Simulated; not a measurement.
# Ba3P3Na3, PBE: a self-consistent calculation at fixed positions

Program: an electronic-structure code (development build), plane waves with its own PAW datasets. The cell is strained, with displaced atoms. It was generated, and needn't be a real material.

## Input

Lengths are in Å, energies in eV and positions fractional. Keys for the starting density, mixing and convergence are left out.

```yaml
crystal:
  lattice:
    - [3.878175, 6.647741, 0.136845]
    - [-3.965717, 6.698284, 0.000479]
    - [0.080309, 0.046692, 4.551914]
  atoms:
    - { symbol: Ba, position: [0.576762, 0.408202, 0.48348] }
    - { symbol: Ba, position: [0.422122, 0.995516, 0.503776] }
    - { symbol: Ba, position: [0.003076, 0.580346, 0.493361] }
    - { symbol: P, position: [0.332807, 0.332811, 0.98226] }
    - { symbol: P, position: [0.654173, 0.675837, 0.990504] }
    - { symbol: Na, position: [0.22967, 0.769728, 0.998813] }
    - { symbol: Na, position: [0.76983, 0.992378, 0.010216] }
    - { symbol: Na, position: [0.009896, 0.236598, 0.013507] }
    - { symbol: P, position: [0.001686, 0.006497, 0.507565] }
kpoints:
  mp_grid: { grid: [3, 3, 4], shift: [0.0, 0.0, 0.0] }
magnetization:
  spin_polarized: false
scf:
  occupations: { method: tetrahedron }
  lower_state_search: "off"
hamiltonian:
  pseudopotentials: { kind: paw }
  xc: pbe
basis:
  ecutwfc: 420
```

## Result

- Free energy: -24581.8591 eV per cell, -2731.3177 eV per atom (its zero depends on the PAW datasets)
- Valence electrons: 72
- k-points at the start of the run: 19
- Spin: not polarised

Electrons near each atom are the smooth valence density's integral over a sphere (radii in Å: Ba 1.40, P 1.39, Na 1.40). The spheres may overlap, only waves up to 11 Å⁻¹ are summed, and the values aren't ionic charges.

| Atom | Electrons |
|---|---|
| Ba 1 | 7.41 |
| Ba 2 | 7.42 |
| Ba 3 | 7.40 |
| P 4 | 4.45 |
| P 5 | 4.41 |
| Na 6 | 8.37 |
| Na 7 | 8.37 |
| Na 8 | 8.37 |
| P 9 | 4.40 |

Long-wave Fourier components of the smooth valence density, as the integral over the cell of the density times exp(-iG·r), in electrons:

| h k l | d, Å | Re | Im |
|---|---|---|---|
| 0 1 0 | 6.800 | 4.61 | 0.04 |
| 1 0 0 | 6.720 | 4.02 | -0.94 |
| 1 1 0 | 6.671 | 3.35 | 0.48 |
| 0 0 1 | 4.549 | 8.56 | -1.02 |
| 1 -1 0 | 3.920 | -2.33 | 4.02 |
| 1 2 0 | 3.891 | -2.91 | 3.31 |
| 2 1 0 | 3.846 | -3.89 | -4.20 |
| 1 0 1 | 3.840 | 7.77 | -1.06 |
| 0 1 -1 | 3.816 | 7.31 | 0.58 |
| 1 1 1 | 3.796 | 5.86 | -0.90 |
| 0 1 1 | 3.747 | 5.98 | 0.80 |
| 1 1 -1 | 3.723 | 6.05 | 0.18 |
| 1 0 -1 | 3.698 | 6.08 | 0.22 |
| 0 2 0 | 3.400 | 1.24 | 1.71 |

This state isn't known to be the ground state.
